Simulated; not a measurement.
# Ir6Hf2B8, r2SCAN: a self-consistent calculation at fixed positions

Program: an electronic-structure code (development build), plane waves with its own PAW datasets. The cell is strained, with displaced atoms. It was generated, and needn't be a real material.

## Input

Lengths are in Å, energies in eV and positions fractional. Keys for the starting density, mixing and convergence are left out.

```yaml
crystal:
  lattice:
    - [7.477801, 0.005812, 0.002016]
    - [-3.733867, 6.48046, -0.00196]
    - [0.000931, -0.000508, 3.4519]
  atoms:
    - { symbol: Ir, position: [0.064374, 0.333649, 0.24043] }
    - { symbol: Ir, position: [0.731077, 0.053916, 0.750194] }
    - { symbol: Ir, position: [0.673359, 0.748947, 0.293633] }
    - { symbol: Ir, position: [0.914933, 0.667101, 0.723376] }
    - { symbol: Ir, position: [0.226707, 0.925508, 0.276267] }
    - { symbol: Ir, position: [0.290963, 0.213062, 0.716956] }
    - { symbol: Hf, position: [0.299415, 0.664406, 0.74262] }
    - { symbol: Hf, position: [0.653691, 0.327393, 0.27818] }
    - { symbol: B, position: [0.007322, 0.018213, 0.006195] }
    - { symbol: B, position: [0.008571, 0.004656, 0.50605] }
    - { symbol: B, position: [0.403085, 0.436651, 0.293233] }
    - { symbol: B, position: [0.969683, 0.421556, 0.727226] }
    - { symbol: B, position: [0.568171, 0.979907, 0.222639] }
    - { symbol: B, position: [0.608017, 0.5945, 0.753607] }
    - { symbol: B, position: [0.012325, 0.576629, 0.206676] }
    - { symbol: B, position: [0.445639, 0.045167, 0.719932] }
kpoints:
  mp_grid: { grid: [3, 3, 5], shift: [0.0, 0.0, 0.0] }
magnetization:
  spin_polarized: false
scf:
  occupations: { method: tetrahedron }
  lower_state_search: "off"
hamiltonian:
  pseudopotentials: { kind: paw }
  xc: r2scan
basis:
  ecutwfc: 500
```

## Result

- Free energy: -104414.9515 eV per cell, -6525.9345 eV per atom (its zero depends on the PAW datasets)
- Valence electrons: 178
- k-points at the start of the run: 23
- Spin: not polarised

Electrons near each atom are the smooth valence density's integral over a sphere (radii in Å: Ir 1.40, Hf 1.40, B 1.15). The spheres may overlap, only waves up to 11 Å⁻¹ are summed, and the values aren't ionic charges.

| Atom | Electrons |
|---|---|
| Ir 1 | 16.66 |
| Ir 2 | 16.68 |
| Ir 3 | 16.75 |
| Ir 4 | 16.77 |
| Ir 5 | 16.68 |
| Ir 6 | 16.78 |
| Hf 7 | 24.28 |
| Hf 8 | 24.29 |
| B 9 | 3.38 |
| B 10 | 3.58 |
| B 11 | 3.13 |
| B 12 | 3.54 |
| B 13 | 3.42 |
| B 14 | 3.49 |
| B 15 | 3.54 |
| B 16 | 3.39 |

Long-wave Fourier components of the smooth valence density, as the integral over the cell of the density times exp(-iG·r), in electrons:

| h k l | d, Å | Re | Im |
|---|---|---|---|
| 0 1 0 | 6.483 | -6.05 | 1.27 |
| 1 0 0 | 6.482 | -2.86 | -2.13 |
| 1 -1 0 | 6.473 | -11.7 | -4.29 |
| 1 1 0 | 3.745 | 4.42 | 1.74 |
| 1 -2 0 | 3.740 | 15.7 | 0.26 |
| 2 -1 0 | 3.739 | 7.15 | 4.78 |
| 0 0 1 | 3.452 | -13.0 | 0.53 |
| 0 2 0 | 3.242 | -26.0 | -5.21 |
| 2 0 0 | 3.241 | -35.8 | -14.3 |
| 2 -2 0 | 3.237 | -27.2 | -7.54 |
| 0 1 -1 | 3.047 | 20.6 | -3.22 |
| 1 0 1 | 3.047 | 22.4 | 1.91 |
| 1 -1 1 | 3.047 | -19.4 | 2.40 |
| 0 1 1 | 3.047 | -19.4 | 1.22 |

This state isn't known to be the ground state.
